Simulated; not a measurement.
# Cr6Si2, PBE: a self-consistent calculation at fixed positions

Program: an electronic-structure code (development build), plane waves with its own PAW datasets. The cell is a known structure type with other elements put in, then strained and with its atoms displaced. It was generated, and needn't be a real material.

## Input

Lengths are in Å, energies in eV and positions fractional. Keys for the starting density, mixing and convergence are left out.

```yaml
crystal:
  lattice:
    - [4.47969, 0.010812, -0.005736]
    - [0.010812, 4.41275, 0.024451]
    - [-0.005736, 0.024451, 4.463737]
  atoms:
    - { symbol: Cr, position: [0.245448, 0.997724, 0.492981] }
    - { symbol: Cr, position: [0.503472, 0.752313, 0.007083] }
    - { symbol: Cr, position: [0.753096, 0.993524, 0.500023] }
    - { symbol: Cr, position: [0.495999, 0.253089, 0.013645] }
    - { symbol: Cr, position: [0.99042, 0.495949, 0.753354] }
    - { symbol: Cr, position: [0.000196, 0.503365, 0.252409] }
    - { symbol: Si, position: [0.00023, 0.001453, 0.998868] }
    - { symbol: Si, position: [0.505364, 0.505696, 0.503537] }
kpoints:
  mp_grid: { grid: [4, 4, 4], shift: [0.5, 0.0, 0.5] }
magnetization:
  spin_polarized: false
scf:
  occupations: { method: fermi_dirac }
  lower_state_search: "off"
hamiltonian:
  pseudopotentials: { kind: paw }
  xc: pbe
basis:
  ecutwfc: 420
```

## Result

- Free energy: -21540.6836 eV per cell, -2692.5855 eV per atom (its zero depends on the PAW datasets)
- Energy extrapolated to zero smearing: -21540.5967 eV per cell
- Valence electrons: 92
- k-points at the start of the run: 32
- Spin: not polarised

Electrons near each atom are the smooth valence density's integral over a sphere (radii in Å: Cr 1.40, Si 1.40). The spheres may overlap, only waves up to 11 Å⁻¹ are summed, and the values aren't ionic charges.

| Atom | Electrons |
|---|---|
| Cr 1 | 14.21 |
| Cr 2 | 14.26 |
| Cr 3 | 14.24 |
| Cr 4 | 14.24 |
| Cr 5 | 14.22 |
| Cr 6 | 14.24 |
| Si 7 | 4.23 |
| Si 8 | 4.21 |

Long-wave Fourier components of the smooth valence density, as the integral over the cell of the density times exp(-iG·r), in electrons:

| h k l | d, Å | Re | Im |
|---|---|---|---|
| 1 0 0 | 4.480 | 0.54 | 0.73 |
| 0 0 1 | 4.463 | 0.03 | -1.95 |
| 0 1 0 | 4.412 | -0.06 | 0.65 |
| 1 0 -1 | 3.166 | -16.3 | -1.32 |
| 1 0 1 | 3.158 | -18.4 | 1.15 |
| 0 1 1 | 3.155 | -17.0 | -1.03 |
| 1 1 0 | 3.151 | -17.1 | -0.72 |
| 1 -1 0 | 3.136 | -15.7 | -0.53 |
| 0 1 -1 | 3.121 | -17.0 | -0.14 |
| 1 1 1 | 2.582 | 0.30 | 0.05 |
| 1 -1 -1 | 2.578 | 0.35 | 0.06 |
| 1 1 -1 | 2.567 | -1.48 | -0.06 |
| 1 -1 1 | 2.554 | -0.84 | 0.02 |
| 2 0 0 | 2.240 | 15.4 | 0.77 |

This state isn't known to be the ground state. Spin polarisation was switched off, and a magnetic state may lie much lower.
